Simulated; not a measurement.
# Al7Tb2VIr2, a composed functional: a self-consistent calculation at fixed positions

Program: an electronic-structure code (development build), plane waves with its own PAW datasets. The cell is a crystal's, with a point defect. It was generated, and needn't be a real material.

## Input

Lengths are in Å, energies in eV and positions fractional. Keys for the starting density, mixing and convergence are left out.

```yaml
crystal:
  lattice:
    - [4.257949, -0.053421, -0.083921]
    - [2.231219, -8.040242, -0.089356]
    - [0.134573, -0.03971, -6.642531]
  atoms:
    - { symbol: Al, position: [0.319201, 0.36719, 0.958961] }
    - { symbol: Al, position: [0.682085, 0.628486, 0.452678] }
    - { symbol: Al, position: [0.692033, 0.632558, 0.065048] }
    - { symbol: Al, position: [0.309183, 0.374939, 0.551259] }
    - { symbol: Tb, position: [0.09888, 0.762438, 0.754942] }
    - { symbol: Tb, position: [0.890067, 0.243468, 0.255156] }
    - { symbol: Al, position: [0.501181, 0.99022, 0.999666] }
    - { symbol: Al, position: [0.508533, 0.99432, 0.507715] }
    - { symbol: Al, position: [0.930267, 0.113296, 0.744366] }
    - { symbol: V, position: [0.04895, 0.88722, 0.257365] }
    - { symbol: Ir, position: [0.765778, 0.45679, 0.747565] }
    - { symbol: Ir, position: [0.194632, 0.537862, 0.253033] }
kpoints:
  mp_grid: { grid: [5, 3, 3], shift: [0.5, 0.5, 0.0] }
magnetization:
  spin_polarized: false
scf:
  occupations: { method: gaussian, width: 0.2187 }
  lower_state_search: "off"
hamiltonian:
  pseudopotentials: { kind: paw }
  xc: { exchange: { pbe: 0.85, rpw86: 0.15 }, correlation: pbesol }
basis:
  ecutwfc: 420
```

## Result

- Free energy: -50558.8662 eV per cell, -4213.2388 eV per atom (its zero depends on the PAW datasets)
- Energy extrapolated to zero smearing: -50558.1294 eV per cell
- Valence electrons: 106
- k-points at the start of the run: 23
- Spin: not polarised

Electrons near each atom are the smooth valence density's integral over a sphere (radii in Å: Al 1.40, Tb 1.40, V 1.40, Ir 1.40). The spheres may overlap, only waves up to 11 Å⁻¹ are summed, and the values aren't ionic charges.

| Atom | Electrons |
|---|---|
| Al 1 | 2.36 |
| Al 2 | 2.47 |
| Al 3 | 2.36 |
| Al 4 | 2.44 |
| Tb 5 | 16.92 |
| Tb 6 | 16.93 |
| Al 7 | 2.00 |
| Al 8 | 2.02 |
| Al 9 | 2.01 |
| V 10 | 11.89 |
| Ir 11 | 16.17 |
| Ir 12 | 16.28 |

Long-wave Fourier components of the smooth valence density, as its integral over the cell times exp(-iG·r), in electrons:

| h k l | d, Å | Re | Im |
|---|---|---|---|
| 0 1 0 | 8.011 | -19.2 | 6.03 |
| 0 0 1 | 6.638 | -1.21 | -9.66 |
| 0 1 1 | 5.140 | -14.1 | -5.43 |
| 0 1 -1 | 5.084 | 14.4 | 6.71 |
| 1 1 0 | 4.138 | 25.3 | 4.00 |
| 1 0 0 | 4.087 | 34.2 | -0.92 |
| 0 2 0 | 4.006 | -1.99 | 10.7 |
| 1 1 1 | 3.579 | 5.54 | -4.21 |
| 1 0 1 | 3.536 | -9.13 | -10.7 |
| 1 1 -1 | 3.448 | -6.39 | 5.05 |
| 0 2 1 | 3.447 | -5.83 | -1.62 |
| 1 0 -1 | 3.426 | 7.90 | 9.69 |
| 0 2 -1 | 3.413 | 4.73 | 1.23 |
| 1 2 0 | 3.369 | -18.2 | 6.36 |

This state isn't known to be the ground state.
